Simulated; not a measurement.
# O7Zn2V2, a composed functional: a self-consistent calculation at fixed positions

Program: an electronic-structure code (development build), plane waves with its own PAW datasets. The cell is strained, with displaced atoms. It was generated, and needn't be a real material.

## Input

Lengths are in Å, energies in eV and positions fractional. Keys for the starting density, mixing and convergence are left out.

```yaml
crystal:
  lattice:
    - [3.56449056, 4.29101401, -0.08632628]
    - [3.46000484, -4.20518601, 0.13256711]
    - [1.5669454, 0.14348443, -4.76413848]
  atoms:
    - { symbol: O, position: [0.41480385, 0.42677516, 0.79629472] }
    - { symbol: O, position: [0.57823314, 0.57592153, 0.22486557] }
    - { symbol: O, position: [0.3582608, 0.07072284, 0.29394382] }
    - { symbol: O, position: [0.91296101, 0.62666216, 0.70587811] }
    - { symbol: O, position: [0.62573716, 0.94769068, 0.72309783] }
    - { symbol: O, position: [0.05835022, 0.36325543, 0.26607428] }
    - { symbol: Zn, position: [0.3019745, 0.69593222, 0.49787279] }
    - { symbol: Zn, position: [0.66406301, 0.32361567, 0.49004895] }
    - { symbol: V, position: [0.216795, 0.22023024, 0.0816861] }
    - { symbol: V, position: [0.79982205, 0.79635486, 0.89760254] }
    - { symbol: O, position: [0.9831328, 0.98897131, 0.00437615] }
kpoints:
  mp_grid: { grid: [4, 4, 4], shift: [0.0, 0.0, 0.0] }
magnetization:
  spin_polarized: false
scf:
  occupations: { method: fermi_dirac }
  lower_state_search: "off"
hamiltonian:
  pseudopotentials: { kind: paw }
  xc: { exchange: { slater: 0.63, rpbe: 0.37 }, correlation: lyp }
basis:
  ecutwfc: 420
```

## Result

- Free energy: -16138.6208 eV per cell, -1467.1473 eV per atom (its zero depends on the PAW datasets)
- Energy extrapolated to zero smearing: -16138.6208 eV per cell
- Valence electrons: 92
- k-points at the start of the run: 36
- Spin: not polarised

Electrons near each atom are the smooth valence density's integral over a sphere (radii in Å: O 0.95, Zn 1.40, V 1.40). The spheres may overlap, only waves up to 11 Å⁻¹ are summed, and the values aren't ionic charges.

| Atom | Electrons |
|---|---|
| O 1 | 5.73 |
| O 2 | 5.65 |
| O 3 | 5.71 |
| O 4 | 5.85 |
| O 5 | 5.66 |
| O 6 | 5.87 |
| Zn 7 | 11.15 |
| Zn 8 | 11.32 |
| V 9 | 15.59 |
| V 10 | 15.73 |
| O 11 | 5.94 |

Long-wave Fourier components of the smooth valence density, as the integral over the cell of the density times exp(-iG·r), in electrons:

| h k l | d, Å | Re | Im |
|---|---|---|---|
| 1 0 0 | 5.271 | -4.85 | -0.26 |
| 0 1 0 | 5.234 | -4.54 | -0.12 |
| 0 0 1 | 4.769 | 0.71 | -0.03 |
| 1 -1 0 | 4.243 | 16.3 | -2.20 |
| 1 0 1 | 4.144 | -1.80 | 0.35 |
| 0 1 1 | 3.957 | -3.76 | -0.29 |
| 1 1 0 | 3.344 | -5.15 | 2.31 |
| 1 -1 1 | 3.255 | 33.3 | 4.17 |
| 1 1 1 | 3.243 | -40.0 | 0.08 |
| 0 1 -1 | 3.210 | 27.5 | -2.53 |
| 1 0 -1 | 3.136 | 28.0 | -0.12 |
| 1 -1 -1 | 3.091 | 33.0 | 2.89 |
| 2 0 0 | 2.635 | -10.6 | 1.03 |
| 2 0 1 | 2.631 | -6.07 | 2.39 |

This state isn't known to be the ground state.
